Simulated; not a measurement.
# Cd2Ca2Pb2, PBE: a self-consistent calculation at fixed positions

Program: an electronic-structure code (development build), plane waves with its own PAW datasets. The cell is a known structure type with other elements put in, then strained and with its atoms displaced. It was generated, and needn't be a real material.

## Input

Lengths are in Å, energies in eV and positions fractional. Keys for the starting density, mixing and convergence are left out.

```yaml
crystal:
  lattice:
    - [4.930287, 0.035622, -0.014504]
    - [-2.434294, 4.246758, 0.024986]
    - [-0.021766, 0.030732, 7.313281]
  atoms:
    - { symbol: Cd, position: [0.354867, 0.76236, 0.236589] }
    - { symbol: Cd, position: [0.692005, 0.425215, 0.751963] }
    - { symbol: Ca, position: [0.92423, 0.980812, 0.990551] }
    - { symbol: Ca, position: [0.947899, 0.96694, 0.515053] }
    - { symbol: Pb, position: [0.244379, 0.689551, 0.748939] }
    - { symbol: Pb, position: [0.746783, 0.29544, 0.223766] }
kpoints:
  mp_grid: { grid: [4, 4, 3], shift: [0.5, 0.0, 0.5] }
magnetization:
  spin_polarized: false
scf:
  occupations: { method: fermi_dirac }
  lower_state_search: "off"
hamiltonian:
  pseudopotentials: { kind: paw }
  xc: pbe
basis:
  ecutwfc: 420
```

## Result

- Free energy: -43953.5172 eV per cell, -7325.5862 eV per atom (its zero depends on the PAW datasets)
- Energy extrapolated to zero smearing: -43953.4777 eV per cell
- Valence electrons: 88
- k-points at the start of the run: 24
- Spin: not polarised

Electrons near each atom are the smooth valence density's integral over a sphere (radii in Å: Cd 1.40, Ca 1.40, Pb 1.40). The spheres may overlap, only waves up to 11 Å⁻¹ are summed, and the values aren't ionic charges.

| Atom | Electrons |
|---|---|
| Cd 1 | 19.01 |
| Cd 2 | 19.00 |
| Ca 3 | 8.60 |
| Ca 4 | 8.51 |
| Pb 5 | 12.33 |
| Pb 6 | 12.39 |

Long-wave Fourier components of the smooth valence density, as the integral over the cell of the density times exp(-iG·r), in electrons:

| h k l | d, Å | Re | Im |
|---|---|---|---|
| 0 0 1 | 7.313 | 3.77 | 1.55 |
| 1 0 0 | 4.295 | -2.45 | 7.97 |
| 0 1 0 | 4.264 | -5.68 | 10.8 |
| 1 -1 0 | 4.242 | -20.4 | -3.50 |
| 1 0 -1 | 3.705 | 7.16 | -3.68 |
| 1 0 1 | 3.702 | -9.63 | 6.96 |
| 0 1 1 | 3.697 | 4.34 | -15.4 |
| 1 -1 -1 | 3.684 | -20.2 | -10.4 |
| 0 1 -1 | 3.670 | -5.02 | 13.6 |
| 0 0 2 | 3.656 | -34.6 | -5.65 |
| 1 -1 1 | 3.654 | 14.6 | 13.5 |
| 0 1 2 | 2.787 | 25.3 | -5.40 |
| 1 0 -2 | 2.786 | 21.4 | 1.58 |
| 1 0 2 | 2.783 | 21.8 | 3.27 |

This state isn't known to be the ground state.
